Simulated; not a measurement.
# Sn4Se15Cu8Hg4, a composed functional: a self-consistent calculation at fixed positions

Program: an electronic-structure code (development build), plane waves with its own PAW datasets. The cell is a crystal's, with a point defect. It was generated, and needn't be a real material.

## Input

Lengths are in Å, energies in eV and positions fractional. Keys for the starting density, mixing and convergence are left out.

```yaml
crystal:
  lattice:
    - [3.03749, 3.023282, 5.426376]
    - [9.307336, -3.07654, -5.498668]
    - [3.081666, 9.072262, -5.450161]
  atoms:
    - { symbol: Sn, position: [0.362632, 0.119367, 0.240128] }
    - { symbol: Sn, position: [0.85274, 0.625415, 0.232578] }
    - { symbol: Sn, position: [0.146358, 0.356519, 0.768676] }
    - { symbol: Sn, position: [0.631052, 0.870942, 0.739403] }
    - { symbol: Se, position: [0.347939, 0.034221, 0.058686] }
    - { symbol: Se, position: [0.855634, 0.540425, 0.040651] }
    - { symbol: Se, position: [0.141037, 0.270324, 0.577017] }
    - { symbol: Se, position: [0.57724, 0.762166, 0.586672] }
    - { symbol: Se, position: [0.613278, 0.476576, 0.456572] }
    - { symbol: Se, position: [0.143802, 0.978082, 0.431031] }
    - { symbol: Se, position: [0.890545, 0.228181, 0.912796] }
    - { symbol: Se, position: [0.417181, 0.723832, 0.935725] }
    - { symbol: Se, position: [0.457788, 0.41005, 0.786574] }
    - { symbol: Se, position: [0.01076, 0.886615, 0.807027] }
    - { symbol: Se, position: [0.743853, 0.145234, 0.28927] }
    - { symbol: Se, position: [0.491316, 0.082234, 0.69673] }
    - { symbol: Se, position: [0.998146, 0.614691, 0.692294] }
    - { symbol: Se, position: [0.278896, 0.332394, 0.196261] }
    - { symbol: Se, position: [0.753981, 0.828589, 0.194461] }
    - { symbol: Cu, position: [0.159103, 0.059485, 0.616489] }
    - { symbol: Cu, position: [0.682805, 0.55617, 0.62871] }
    - { symbol: Cu, position: [0.94448, 0.315548, 0.113831] }
    - { symbol: Cu, position: [0.401619, 0.80591, 0.122261] }
    - { symbol: Cu, position: [0.558864, 0.173732, 0.848744] }
    - { symbol: Cu, position: [0.094796, 0.713651, 0.854719] }
    - { symbol: Cu, position: [0.294572, 0.428353, 0.360986] }
    - { symbol: Cu, position: [0.840054, 0.950749, 0.357547] }
    - { symbol: Hg, position: [0.020649, 0.001263, 0.982927] }
    - { symbol: Hg, position: [0.521253, 0.496011, 0.019827] }
    - { symbol: Hg, position: [0.759379, 0.25118, 0.491262] }
    - { symbol: Hg, position: [0.249482, 0.749441, 0.484972] }
kpoints:
  mp_grid: { grid: [3, 2, 2], shift: [0.0, 0.0, 0.0] }
magnetization:
  spin_polarized: false
scf:
  occupations: { method: fermi_dirac }
  lower_state_search: "off"
hamiltonian:
  pseudopotentials: { kind: paw }
  xc: { exchange: b88, correlation: lyp }
basis:
  ecutwfc: 420
```

## Result

- Free energy: -214803.1249 eV per cell, -6929.1331 eV per atom (its zero depends on the PAW datasets)
- Energy extrapolated to zero smearing: -214803.0307 eV per cell
- Valence electrons: 528
- k-points at the start of the run: 8
- Spin: not polarised

Electrons near each atom are the smooth valence density's integral over a sphere (radii in Å: Sn 1.40, Se 1.40, Cu 1.40, Hg 1.40). The spheres may overlap, only waves up to 11 Å⁻¹ are summed, and the values aren't ionic charges.

| Atom | Electrons |
|---|---|
| Sn 1 | 12.39 |
| Sn 2 | 12.27 |
| Sn 3 | 12.64 |
| Sn 4 | 12.35 |
| Se 5 | 15.18 |
| Se 6 | 15.23 |
| Se 7 | 15.10 |
| Se 8 | 15.20 |
| Se 9 | 14.99 |
| Se 10 | 15.17 |
| Se 11 | 15.20 |
| Se 12 | 15.11 |
| Se 13 | 15.32 |
| Se 14 | 15.33 |
| Se 15 | 15.02 |
| Se 16 | 15.12 |
| Se 17 | 15.00 |
| Se 18 | 15.18 |
| Se 19 | 15.10 |
| Cu 20 | 18.56 |
| Cu 21 | 18.67 |
| Cu 22 | 18.33 |
| Cu 23 | 18.23 |
| Cu 24 | 18.52 |
| Cu 25 | 18.86 |
| Cu 26 | 18.33 |
| Cu 27 | 18.48 |
| Hg 28 | 18.61 |
| Hg 29 | 18.72 |
| Hg 30 | 18.45 |
| Hg 31 | 18.54 |

Long-wave Fourier components of the smooth valence density, as its integral over the cell times exp(-iG·r), in electrons:

| h k l | d, Å | Re | Im |
|---|---|---|---|
| 0 1 0 | 10.731 | 13.7 | -8.95 |
| 0 0 1 | 10.581 | 8.00 | 22.3 |
| 0 1 1 | 8.789 | -16.3 | 1.61 |
| 1 0 0 | 6.784 | -1.86 | -4.14 |
| 0 1 -1 | 6.699 | 11.5 | 12.8 |
| 1 -1 0 | 6.231 | 28.9 | -16.2 |
| 1 0 1 | 6.097 | 15.2 | -3.23 |
| 1 -1 -1 | 5.441 | -57.1 | 11.0 |
| 0 2 1 | 5.397 | 24.4 | -13.9 |
| 1 0 -1 | 5.390 | -10.3 | -1.72 |
| 0 2 0 | 5.365 | -6.00 | 6.46 |
| 1 1 0 | 5.340 | 21.7 | -24.3 |
| 0 1 2 | 5.340 | -3.60 | 26.1 |
| 1 1 1 | 5.302 | -9.74 | 2.87 |

This state isn't known to be the ground state.
